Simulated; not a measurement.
# PtCs2Cl6, r2SCAN: a self-consistent calculation at fixed positions

Program: an electronic-structure code (development build), plane waves with its own PAW datasets. The cell is a known structure type with other elements put in, at an estimated volume. It was generated, and needn't be a real material.

## Input

Lengths are in Å, energies in eV and positions fractional. Keys for the starting density, mixing and convergence are left out.

```yaml
crystal:
  lattice:
    - [0.0, 5.166327, 5.166327]
    - [5.166327, 0.0, 5.166327]
    - [5.166327, 5.166327, 0.0]
  atoms:
    - { symbol: Pt, position: [0.0, 0.0, 0.0] }
    - { symbol: Cs, position: [0.25, 0.25, 0.25] }
    - { symbol: Cs, position: [0.75, 0.75, 0.75] }
    - { symbol: Cl, position: [0.77, 0.23, 0.23] }
    - { symbol: Cl, position: [0.23, 0.77, 0.23] }
    - { symbol: Cl, position: [0.23, 0.77, 0.77] }
    - { symbol: Cl, position: [0.77, 0.23, 0.77] }
    - { symbol: Cl, position: [0.23, 0.23, 0.77] }
    - { symbol: Cl, position: [0.77, 0.77, 0.23] }
kpoints:
  mp_grid: { grid: [3, 3, 3], shift: [0.0, 0.0, 0.0] }
magnetization:
  spin_polarized: false
scf:
  occupations: { method: tetrahedron }
  lower_state_search: "off"
hamiltonian:
  pseudopotentials: { kind: paw }
  xc: r2scan
basis:
  ecutwfc: 500
```

## Result

- Free energy: -30423.4086 eV per cell, -3380.3787 eV per atom (its zero depends on the PAW datasets)
- Valence electrons: 78
- k-points at the start of the run: 4
- Spin: not polarised

Electrons near each atom are the smooth valence density's integral over a sphere (radii in Å: Pt 1.40, Cs 1.40, Cl 1.28). The spheres may overlap, only waves up to 11 Å⁻¹ are summed, and the values aren't ionic charges.

| Atom | Electrons |
|---|---|
| Pt 1 | 16.97 |
| Cs 2 | 6.68 |
| Cs 3 | 6.68 |
| Cl 4 | 6.21 |
| Cl 5 | 6.21 |
| Cl 6 | 6.21 |
| Cl 7 | 6.21 |
| Cl 8 | 6.21 |
| Cl 9 | 6.21 |

Long-wave Fourier components of the smooth valence density, as its integral over the cell times exp(-iG·r), in electrons:

| h k l | d, Å | Re | Im |
|---|---|---|---|
| 0 0 1 | 5.966 | 19.9 | 0.00 |
| 0 1 0 | 5.966 | 19.9 | 0.00 |
| 1 0 0 | 5.966 | 19.9 | 0.00 |
| 1 1 1 | 5.966 | 19.9 | 0.00 |
| 0 1 1 | 5.166 | 14.3 | 0.00 |
| 1 0 1 | 5.166 | 14.3 | 0.00 |
| 1 1 0 | 5.166 | 14.3 | 0.00 |
| 0 1 -1 | 3.653 | 12.3 | 0.00 |
| 1 0 -1 | 3.653 | 12.3 | 0.00 |
| 1 1 2 | 3.653 | 12.3 | 0.00 |
| 1 2 1 | 3.653 | 12.3 | 0.00 |
| 1 -1 0 | 3.653 | 12.3 | 0.00 |
| 2 1 1 | 3.653 | 12.3 | 0.00 |
| 0 1 2 | 3.115 | 10.2 | 0.00 |

This state isn't known to be the ground state.
